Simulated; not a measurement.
# S4Cu2Hg, a composed functional: a self-consistent calculation at fixed positions

Program: an electronic-structure code (development build), plane waves with its own PAW datasets. The cell is a known structure type with other elements put in, at an estimated volume. It was generated, and needn't be a real material.

## Input

Lengths are in Å, energies in eV and positions fractional. Keys for the starting density, mixing and convergence are left out.

```yaml
crystal:
  lattice:
    - [0.0, 5.074273, 0.0]
    - [5.074273, 0.0, 0.0]
    - [2.537137, 2.537137, -5.098845]
  atoms:
    - { symbol: S, position: [0.4, 0.4, 0.74] }
    - { symbol: S, position: [0.6, 0.14, 0.26] }
    - { symbol: S, position: [0.86, 0.86, 0.74] }
    - { symbol: S, position: [0.14, 0.6, 0.26] }
    - { symbol: Cu, position: [0.75, 0.25, 0.5] }
    - { symbol: Cu, position: [0.25, 0.75, 0.5] }
    - { symbol: Hg, position: [0.0, 0.0, 0.0] }
kpoints:
  mp_grid: { grid: [4, 4, 4], shift: [0.0, 0.0, 0.5] }
magnetization:
  spin_polarized: false
scf:
  occupations: { method: fermi_dirac }
  lower_state_search: "off"
hamiltonian:
  pseudopotentials: { kind: paw }
  xc: { exchange: rpbe, correlation: pbe }
basis:
  ecutwfc: 420
```

## Result

- Free energy: -30709.1426 eV per cell, -4387.0204 eV per atom (its zero depends on the PAW datasets)
- Energy extrapolated to zero smearing: -30709.0407 eV per cell
- Valence electrons: 82
- k-points at the start of the run: 11
- Spin: not polarised

Electrons near each atom are the smooth valence density's integral over a sphere (radii in Å: S 1.32, Cu 1.40, Hg 1.40). The spheres may overlap, only waves up to 11 Å⁻¹ are summed, and the values aren't ionic charges.

| Atom | Electrons |
|---|---|
| S 1 | 5.47 |
| S 2 | 5.47 |
| S 3 | 5.47 |
| S 4 | 5.47 |
| Cu 5 | 19.14 |
| Cu 6 | 19.14 |
| Hg 7 | 18.94 |

Long-wave Fourier components of the smooth valence density, as its integral over the cell times exp(-iG·r), in electrons:

| h k l | d, Å | Re | Im |
|---|---|---|---|
| 0 0 1 | 5.099 | -18.6 | 0.00 |
| 0 1 0 | 4.543 | 14.5 | 0.00 |
| 1 0 0 | 4.543 | 14.5 | 0.00 |
| 0 1 1 | 4.543 | 14.5 | 0.00 |
| 1 0 1 | 4.543 | 14.5 | 0.00 |
| 1 1 1 | 3.588 | -16.7 | 0.00 |
| 1 -1 0 | 3.588 | -16.7 | 0.00 |
| 1 1 2 | 2.934 | 40.9 | -9.80 |
| 1 1 0 | 2.934 | 40.9 | 9.80 |
| 1 -1 1 | 2.934 | 40.9 | 9.80 |
| 1 -1 -1 | 2.934 | 40.9 | -9.80 |
| 0 1 2 | 2.824 | 12.6 | 0.00 |
| 0 1 -1 | 2.824 | 12.6 | 0.00 |
| 1 0 2 | 2.824 | 12.6 | 0.00 |

This state isn't known to be the ground state.
